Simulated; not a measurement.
# Nd6Ga6, PBE: a self-consistent calculation at fixed positions

Program: an electronic-structure code (development build), plane waves with its own PAW datasets. The cell matches entry 2300739 of the Crystallography Open Database, at 1.041 times its volume per atom.

## Input

Lengths are in Å, energies in eV and positions fractional. Keys for the starting density, mixing and convergence are left out.

```yaml
crystal:
  lattice:
    - [6.252416, 6.218463, 0.0]
    - [6.252416, -6.218463, 0.0]
    - [0.0, 0.0, -4.225474]
  atoms:
    - { symbol: Nd, position: [0.68425, 0.97573, 0.75] }
    - { symbol: Nd, position: [0.31575, 0.02427, 0.25] }
    - { symbol: Nd, position: [0.97573, 0.68425, 0.25] }
    - { symbol: Nd, position: [0.02427, 0.31575, 0.75] }
    - { symbol: Nd, position: [0.33415, 0.66585, 0.75] }
    - { symbol: Nd, position: [0.66585, 0.33415, 0.25] }
    - { symbol: Ga, position: [0.40772, 0.29084, 0.75] }
    - { symbol: Ga, position: [0.59228, 0.70916, 0.25] }
    - { symbol: Ga, position: [0.29084, 0.40772, 0.25] }
    - { symbol: Ga, position: [0.70916, 0.59228, 0.75] }
    - { symbol: Ga, position: [0.05939, 0.94061, 0.75] }
    - { symbol: Ga, position: [0.94061, 0.05939, 0.25] }
kpoints:
  mp_grid: { grid: [2, 2, 4], shift: [0.5, 0.5, 0.0] }
magnetization:
  spin_polarized: false
scf:
  occupations: { method: fermi_dirac }
  lower_state_search: "off"
hamiltonian:
  pseudopotentials: { kind: paw }
  xc: pbe
basis:
  ecutwfc: 420
```

## Result

- Free energy: -66679.8547 eV per cell, -5556.6546 eV per atom (its zero depends on the PAW datasets)
- Energy extrapolated to zero smearing: -66677.9526 eV per cell
- Valence electrons: 162
- k-points at the start of the run: 6
- Spin: not polarised

Electrons near each atom are the smooth valence density's integral over a sphere (radii in Å: Nd 1.40, Ga 1.40). The spheres may overlap, only waves up to 11 Å⁻¹ are summed, and the values aren't ionic charges.

| Atom | Electrons |
|---|---|
| Nd 1 | 11.47 |
| Nd 2 | 11.47 |
| Nd 3 | 11.47 |
| Nd 4 | 11.47 |
| Nd 5 | 11.49 |
| Nd 6 | 11.49 |
| Ga 7 | 12.06 |
| Ga 8 | 12.06 |
| Ga 9 | 12.06 |
| Ga 10 | 12.06 |
| Ga 11 | 12.12 |
| Ga 12 | 12.12 |

Long-wave Fourier components of the smooth valence density, as its integral over the cell times exp(-iG·r), in electrons:

| h k l | d, Å | Re | Im |
|---|---|---|---|
| 0 1 0 | 8.818 | -1.86 | 0.00 |
| 1 0 0 | 8.818 | -1.86 | 0.00 |
| 1 1 0 | 6.252 | 7.05 | 0.00 |
| 1 -1 0 | 6.218 | 29.6 | 0.00 |
| 0 2 0 | 4.409 | 1.60 | 0.00 |
| 2 0 0 | 4.409 | 1.60 | 0.00 |
| 1 2 0 | 3.952 | 26.4 | 0.00 |
| 2 1 0 | 3.952 | 26.4 | 0.00 |
| 1 -2 0 | 3.935 | 0.04 | 0.00 |
| 2 -1 0 | 3.935 | 0.04 | 0.00 |
| 0 1 1 | 3.811 | -0.57 | 0.00 |
| 0 1 -1 | 3.811 | 0.57 | 0.00 |
| 1 0 1 | 3.811 | 0.57 | 0.00 |
| 1 0 -1 | 3.811 | -0.57 | 0.00 |

This state isn't known to be the ground state.
